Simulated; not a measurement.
# Si2PRh2, a composed functional: a self-consistent calculation at fixed positions

Program: an electronic-structure code (development build), plane waves with its own PAW datasets. The cell is a known structure type with other elements put in, at an estimated volume. It was generated, and needn't be a real material.

## Input

Lengths are in Å, energies in eV and positions fractional. Keys for the starting density, mixing and convergence are left out.

```yaml
crystal:
  lattice:
    - [0.0, 3.9272546, 0.0]
    - [3.9272546, 0.0, 0.0]
    - [1.9636278, 1.9636278, -4.81958981]
  atoms:
    - { symbol: Si, position: [0.362, 0.362, 0.276] }
    - { symbol: Si, position: [0.638, 0.638, 0.724] }
    - { symbol: P, position: [0.0, 0.0, 0.0] }
    - { symbol: Rh, position: [0.75, 0.25, 0.5] }
    - { symbol: Rh, position: [0.25, 0.75, 0.5] }
kpoints:
  mp_grid: { grid: [5, 5, 4], shift: [0.5, 0.5, 0.5] }
magnetization:
  spin_polarized: false
scf:
  occupations: { method: gaussian, width: 0.0784 }
  lower_state_search: "off"
hamiltonian:
  pseudopotentials: { kind: paw }
  xc: { exchange: r2scan, correlation: pbe }
basis:
  ecutwfc: 500
```

## Result

- Free energy: -14866.0929 eV per cell, -2973.2186 eV per atom (its zero depends on the PAW datasets)
- Energy extrapolated to zero smearing: -14866.0884 eV per cell
- Valence electrons: 47
- k-points at the start of the run: 30
- Spin: not polarised

Electrons near each atom are the smooth valence density's integral over a sphere (radii in Å: Si 1.40, P 1.39, Rh 1.40). The spheres may overlap, only waves up to 11 Å⁻¹ are summed, and the values aren't ionic charges.

| Atom | Electrons |
|---|---|
| Si 1 | 4.25 |
| Si 2 | 4.25 |
| P 3 | 4.02 |
| Rh 4 | 16.96 |
| Rh 5 | 16.96 |

Long-wave Fourier components of the smooth valence density, as its integral over the cell times exp(-iG·r), in electrons:

| h k l | d, Å | Re | Im |
|---|---|---|---|
| 0 0 1 | 4.820 | -25.6 | 0.00 |
| 0 1 0 | 3.637 | 0.25 | 0.00 |
| 0 1 1 | 3.637 | 0.25 | 0.00 |
| 1 0 1 | 3.637 | 0.25 | 0.00 |
| 1 0 0 | 3.637 | 0.25 | 0.00 |
| 1 1 1 | 2.777 | -17.1 | 0.00 |
| 1 -1 0 | 2.777 | -17.1 | 0.00 |
| 0 1 2 | 2.487 | 1.97 | 0.00 |
| 0 1 -1 | 2.487 | 1.97 | 0.00 |
| 1 0 2 | 2.487 | 1.97 | 0.00 |
| 1 0 -1 | 2.487 | 1.97 | 0.00 |
| 0 0 2 | 2.410 | 17.5 | 0.00 |
| 1 1 0 | 2.406 | 17.9 | 0.00 |
| 1 1 2 | 2.406 | 17.8 | 0.00 |

This state isn't known to be the ground state.
